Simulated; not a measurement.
# Si6Pb2Tl8, PBE: a self-consistent calculation at fixed positions

Program: an electronic-structure code (development build), plane waves with its own PAW datasets. The cell is a known structure type with other elements put in, then strained and with its atoms displaced. It was generated, and needn't be a real material.

## Input

Lengths are in Å, energies in eV and positions fractional. Keys for the starting density, mixing and convergence are left out.

```yaml
crystal:
  lattice:
    - [0.057905, 8.248353, 0.056701]
    - [8.262206, 0.057905, 0.037918]
    - [4.132077, 4.11129, -6.004449]
  atoms:
    - { symbol: Si, position: [0.22916, 0.232985, 0.526489] }
    - { symbol: Si, position: [0.772324, 0.775427, 0.498567] }
    - { symbol: Si, position: [0.838366, 0.375803, 0.955787] }
    - { symbol: Si, position: [0.333744, 0.189396, 0.984491] }
    - { symbol: Si, position: [0.158997, 0.659148, 0.977549] }
    - { symbol: Si, position: [0.648727, 0.827466, 0.995705] }
    - { symbol: Pb, position: [1.6e-05, 0.010598, 0.984171] }
    - { symbol: Pb, position: [0.521055, 0.505551, 0.984229] }
    - { symbol: Tl, position: [0.81996, 0.295694, 0.659681] }
    - { symbol: Tl, position: [0.279779, 0.487749, 0.709864] }
    - { symbol: Tl, position: [0.517927, 0.064308, 0.664946] }
    - { symbol: Tl, position: [0.022882, 0.83183, 0.66746] }
    - { symbol: Tl, position: [0.71291, 0.507078, 0.295146] }
    - { symbol: Tl, position: [0.191105, 0.719295, 0.329747] }
    - { symbol: Tl, position: [0.975616, 0.200216, 0.318592] }
    - { symbol: Tl, position: [0.484872, 0.004785, 0.303838] }
kpoints:
  mp_grid: { grid: [3, 3, 3], shift: [0.0, 0.5, 0.0] }
magnetization:
  spin_polarized: false
scf:
  occupations: { method: fermi_dirac }
  lower_state_search: "off"
hamiltonian:
  pseudopotentials: { kind: paw }
  xc: pbe
basis:
  ecutwfc: 420
```

## Result

- Free energy: -119172.3423 eV per cell, -7448.2714 eV per atom (its zero depends on the PAW datasets)
- Energy extrapolated to zero smearing: -119172.1806 eV per cell
- Valence electrons: 156
- k-points at the start of the run: 14
- Spin: not polarised

Electrons near each atom are the smooth valence density's integral over a sphere (radii in Å: Si 1.40, Pb 1.40, Tl 1.40). The spheres may overlap, only waves up to 11 Å⁻¹ are summed, and the values aren't ionic charges.

| Atom | Electrons |
|---|---|
| Si 1 | 2.88 |
| Si 2 | 2.80 |
| Si 3 | 2.95 |
| Si 4 | 2.99 |
| Si 5 | 2.84 |
| Si 6 | 2.91 |
| Pb 7 | 11.99 |
| Pb 8 | 12.02 |
| Tl 9 | 11.28 |
| Tl 10 | 11.31 |
| Tl 11 | 11.27 |
| Tl 12 | 11.31 |
| Tl 13 | 11.27 |
| Tl 14 | 11.24 |
| Tl 15 | 11.29 |
| Tl 16 | 11.23 |

Long-wave Fourier components of the smooth valence density, as its integral over the cell times exp(-iG·r), in electrons:

| h k l | d, Å | Re | Im |
|---|---|---|---|
| 1 0 0 | 6.859 | 4.90 | 1.30 |
| 0 1 0 | 6.852 | 2.31 | -5.92 |
| 0 1 1 | 6.795 | -0.16 | 0.97 |
| 1 0 1 | 6.772 | -0.42 | 2.39 |
| 0 0 1 | 6.051 | -6.90 | 2.73 |
| 1 1 1 | 5.878 | -12.1 | -1.07 |
| 1 -1 0 | 5.796 | -4.71 | -4.61 |
| 1 1 0 | 4.251 | 22.9 | -0.42 |
| 1 -1 -1 | 4.193 | 29.3 | -2.47 |
| 1 1 2 | 4.182 | 25.6 | 2.20 |
| 1 -1 1 | 4.179 | 24.2 | 6.14 |
| 0 2 1 | 4.131 | 6.60 | 0.75 |
| 2 0 1 | 4.124 | 4.62 | -2.09 |
| 1 0 -1 | 3.643 | -6.65 | -0.99 |

This state isn't known to be the ground state.
